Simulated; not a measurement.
# Th2Cl8, a composed functional: a self-consistent calculation at fixed positions

Program: an electronic-structure code (development build), plane waves with its own PAW datasets. The cell is strained, with displaced atoms. It was generated, and needn't be a real material.

## Input

Lengths are in Å, energies in eV and positions fractional. Keys for the starting density, mixing and convergence are left out.

```yaml
crystal:
  lattice:
    - [-4.268872, 4.331931, 3.794341]
    - [4.289832, -4.25201, 3.727437]
    - [4.265666, 4.248804, -3.703654]
  atoms:
    - { symbol: Th, position: [0.159208, 0.868092, 0.266102] }
    - { symbol: Th, position: [0.878557, 0.118591, 0.763634] }
    - { symbol: Cl, position: [0.354502, 0.747409, 0.561205] }
    - { symbol: Cl, position: [0.771565, 0.764878, 0.446324] }
    - { symbol: Cl, position: [0.714197, 0.775641, 0.890312] }
    - { symbol: Cl, position: [0.802974, 0.359631, 0.057451] }
    - { symbol: Cl, position: [0.616, 0.191896, 0.453304] }
    - { symbol: Cl, position: [0.198679, 0.609298, 0.929219] }
    - { symbol: Cl, position: [0.283093, 0.204898, 0.114164] }
    - { symbol: Cl, position: [0.215165, 0.288621, 0.581225] }
kpoints:
  mp_grid: { grid: [2, 2, 2], shift: [0, 0, 0] }
magnetization:
  spin_polarized: false
scf:
  occupations: { method: gaussian, width: 0.2205 }
hamiltonian:
  pseudopotentials: { kind: paw }
  xc: { preset: r2scan0, exx: 0.133 }
basis:
  ecutwfc: 500
```

## Result

The hybrid ran on the mesh above. Its free energy and density were then corrected to a 3×3×3 mesh, by adding the change that an r2SCAN run showed between the two meshes.

- Free energy: -35176.6249 eV per cell, -3517.6625 eV per atom (its zero depends on the PAW datasets)
- Valence electrons: 80
- k-points at the start of the run: 8
- Spin: not polarised

Electrons near each atom are the smooth valence density's integral over a sphere (radii in Å: Th 1.40, Cl 1.28). The spheres may overlap, only waves up to 11 Å⁻¹ are summed, and the values aren't ionic charges.

| Atom | Electrons |
|---|---|
| Th 1 | 8.31 |
| Th 2 | 8.45 |
| Cl 3 | 6.27 |
| Cl 4 | 6.33 |
| Cl 5 | 6.27 |
| Cl 6 | 6.29 |
| Cl 7 | 6.31 |
| Cl 8 | 6.29 |
| Cl 9 | 6.27 |
| Cl 10 | 6.24 |

Long-wave Fourier components of the smooth valence density, as its integral over the cell times exp(-iG·r), in electrons:

| h k l | d, Å | Re | Im |
|---|---|---|---|
| 1 -1 0 | 6.061 | -0.07 | 4.28 |
| 0 0 1 | 6.056 | -2.13 | 1.88 |
| 1 0 0 | 5.716 | 5.67 | -1.90 |
| 0 1 0 | 5.664 | 6.98 | 0.30 |
| 1 0 -1 | 5.633 | 15.0 | -0.33 |
| 0 1 -1 | 5.597 | -8.52 | -0.34 |
| 1 -1 1 | 4.290 | -21.7 | 1.43 |
| 1 -1 -1 | 4.278 | 17.8 | -3.18 |
| 1 1 -1 | 3.760 | 1.73 | -2.94 |
| 1 0 1 | 3.445 | 0.98 | 2.18 |
| 2 -1 0 | 3.440 | -0.28 | 3.32 |
| 0 1 1 | 3.431 | -5.14 | -3.15 |
| 2 -1 -1 | 3.419 | -3.03 | -4.02 |
| 1 -2 0 | 3.406 | 6.31 | -2.37 |

This state isn't known to be the ground state.
